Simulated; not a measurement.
# Mo4Li4S8, r2SCAN: a self-consistent calculation at fixed positions

Program: an electronic-structure code (development build), plane waves with its own PAW datasets. The cell matches entry 1531962 of the Crystallography Open Database, at 1.014 times its volume per atom.

## Input

Lengths are in Å, energies in eV and positions fractional. Keys for the starting density, mixing and convergence are left out.

```yaml
crystal:
  lattice:
    - [6.99641208, 0.0, 0.0]
    - [-3.21413945, 5.55361184, 0.0]
    - [0.10192676, 0.23626832, 6.27471554]
  atoms:
    - { symbol: Mo, position: [0.506, 0.7342, 0.5138] }
    - { symbol: Mo, position: [0.494, 0.2658, 0.4862] }
    - { symbol: Li, position: [0.03, 0.7481, 0.013] }
    - { symbol: Li, position: [0.97, 0.2519, 0.987] }
    - { symbol: Mo, position: [0.9187, 0.7251, 0.4977] }
    - { symbol: Mo, position: [0.0813, 0.2749, 0.5023] }
    - { symbol: S, position: [0.1033, 0.5369, 0.7569] }
    - { symbol: S, position: [0.8967, 0.4631, 0.2431] }
    - { symbol: S, position: [0.6638, 0.5628, 0.7863] }
    - { symbol: S, position: [0.3362, 0.4372, 0.2137] }
    - { symbol: S, position: [0.1349, 0.0158, 0.771] }
    - { symbol: S, position: [0.8651, 0.9842, 0.229] }
    - { symbol: S, position: [0.6979, 0.0736, 0.7441] }
    - { symbol: S, position: [0.3021, 0.9264, 0.2559] }
    - { symbol: Li, position: [0.537, 0.7356, 0.009] }
    - { symbol: Li, position: [0.463, 0.2644, 0.991] }
kpoints:
  mp_grid: { grid: [3, 3, 3], shift: [0.5, 0.5, 0.5] }
magnetization:
  spin_polarized: false
scf:
  occupations: { method: fermi_dirac, width: 0.0479 }
  lower_state_search: "off"
hamiltonian:
  pseudopotentials: { kind: paw }
  xc: r2scan
basis:
  ecutwfc: 500
```

## Result

- Free energy: -27949.0438 eV per cell, -1746.8152 eV per atom (its zero depends on the PAW datasets)
- Energy extrapolated to zero smearing: -27949.0422 eV per cell
- Valence electrons: 116
- k-points at the start of the run: 14
- Spin: not polarised

Electrons near each atom are the smooth valence density's integral over a sphere (radii in Å: Mo 1.40, Li 1.40, S 1.32). The spheres may overlap, only waves up to 11 Å⁻¹ are summed, and the values aren't ionic charges.

| Atom | Electrons |
|---|---|
| Mo 1 | 12.44 |
| Mo 2 | 12.44 |
| Li 3 | 3.72 |
| Li 4 | 3.72 |
| Mo 5 | 12.75 |
| Mo 6 | 12.75 |
| S 7 | 5.55 |
| S 8 | 5.55 |
| S 9 | 5.62 |
| S 10 | 5.62 |
| S 11 | 5.50 |
| S 12 | 5.50 |
| S 13 | 5.44 |
| S 14 | 5.44 |
| Li 15 | 3.30 |
| Li 16 | 3.30 |

Long-wave Fourier components of the smooth valence density, as the integral over the cell of the density times exp(-iG·r), in electrons:

| h k l | d, Å | Re | Im |
|---|---|---|---|
| 0 0 1 | 6.275 | -33.9 | 0.00 |
| 1 0 0 | 6.052 | 3.14 | 0.00 |
| 1 -1 0 | 5.782 | 11.1 | 0.00 |
| 0 1 0 | 5.550 | -6.44 | 0.00 |
| 1 0 1 | 4.429 | -0.70 | 0.00 |
| 1 0 -1 | 4.286 | 6.14 | 0.00 |
| 1 -1 -1 | 4.269 | -6.23 | 0.00 |
| 0 1 1 | 4.237 | 2.28 | 0.00 |
| 1 -1 1 | 4.236 | -8.36 | 0.00 |
| 0 1 -1 | 4.082 | 4.73 | 0.00 |
| 2 -1 0 | 3.493 | 0.97 | 0.00 |
| 1 1 0 | 3.340 | -7.88 | 0.00 |
| 1 -2 0 | 3.203 | -1.33 | 0.00 |
| 0 0 2 | 3.137 | 17.4 | 0.00 |

This state isn't known to be the ground state.
